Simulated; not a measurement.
# Ag4P3FEu4, LDA: a self-consistent calculation at fixed positions

Program: an electronic-structure code (development build), plane waves with its own PAW datasets. The cell is a crystal's, with a point defect. It was generated, and needn't be a real material.

## Input

Lengths are in Å, energies in eV and positions fractional. Keys for the starting density, mixing and convergence are left out.

```yaml
crystal:
  lattice:
    - [6.33962, 3.616185, -0.223168]
    - [-2.151816, 3.683058, -0.079742]
    - [1.962436, 3.40492, 7.714431]
  atoms:
    - { symbol: Ag, position: [0.30281, 0.618796, 0.757367] }
    - { symbol: Ag, position: [0.80419, 0.127911, 0.753447] }
    - { symbol: Ag, position: [0.2141, 0.864265, 0.236229] }
    - { symbol: Ag, position: [0.71062, 0.328106, 0.259982] }
    - { symbol: P, position: [0.06472, 0.382354, 0.239177] }
    - { symbol: F, position: [0.537465, 0.879098, 0.260503] }
    - { symbol: P, position: [0.475824, 0.176635, 0.718912] }
    - { symbol: P, position: [0.955452, 0.620675, 0.753741] }
    - { symbol: Eu, position: [0.988368, 0.980883, 0.998497] }
    - { symbol: Eu, position: [0.486496, 0.463937, 0.010207] }
    - { symbol: Eu, position: [0.253082, 0.264551, 0.487965] }
    - { symbol: Eu, position: [0.72845, 0.751144, 0.50971] }
kpoints:
  mp_grid: { grid: [3, 4, 3], shift: [0.0, 0.5, 0.0] }
magnetization:
  spin_polarized: false
scf:
  occupations: { method: fermi_dirac, width: 0.0522 }
  lower_state_search: "off"
hamiltonian:
  pseudopotentials: { kind: paw }
  xc: lda
basis:
  ecutwfc: 420
```

## Result

- Free energy: -67047.0180 eV per cell, -5587.2515 eV per atom (its zero depends on the PAW datasets)
- Energy extrapolated to zero smearing: -67046.2336 eV per cell
- Valence electrons: 166
- k-points at the start of the run: 18
- Spin: not polarised

Electrons near each atom are the smooth valence density's integral over a sphere (radii in Å: Ag 1.40, P 1.39, F 0.96, Eu 1.40). The spheres may overlap, only waves up to 11 Å⁻¹ are summed, and the values aren't ionic charges.

| Atom | Electrons |
|---|---|
| Ag 1 | 18.39 |
| Ag 2 | 18.40 |
| Ag 3 | 18.36 |
| Ag 4 | 18.19 |
| P 5 | 4.71 |
| F 6 | 6.60 |
| P 7 | 4.71 |
| P 8 | 4.67 |
| Eu 9 | 14.79 |
| Eu 10 | 14.79 |
| Eu 11 | 14.77 |
| Eu 12 | 14.79 |

Long-wave Fourier components of the smooth valence density, as its integral over the cell times exp(-iG·r), in electrons:

| h k l | d, Å | Re | Im |
|---|---|---|---|
| 0 0 1 | 7.851 | 0.78 | -3.46 |
| 1 0 0 | 6.770 | -5.28 | -0.01 |
| 1 0 1 | 6.462 | 1.63 | 1.12 |
| 1 0 -1 | 4.379 | 5.71 | -7.22 |
| 0 1 0 | 4.154 | 2.69 | -2.30 |
| 1 0 2 | 4.134 | 0.50 | -0.12 |
| 0 1 1 | 4.075 | 1.10 | -4.56 |
| 0 0 2 | 3.925 | -25.9 | -0.18 |
| 1 -1 0 | 3.699 | 7.45 | 7.55 |
| 1 1 1 | 3.661 | 16.0 | 8.19 |
| 2 0 1 | 3.644 | 5.34 | 6.81 |
| 1 1 0 | 3.401 | 38.8 | 6.82 |
| 2 0 0 | 3.385 | -34.8 | 3.06 |
| 0 1 -1 | 3.368 | 1.39 | 6.10 |

This state isn't known to be the ground state.
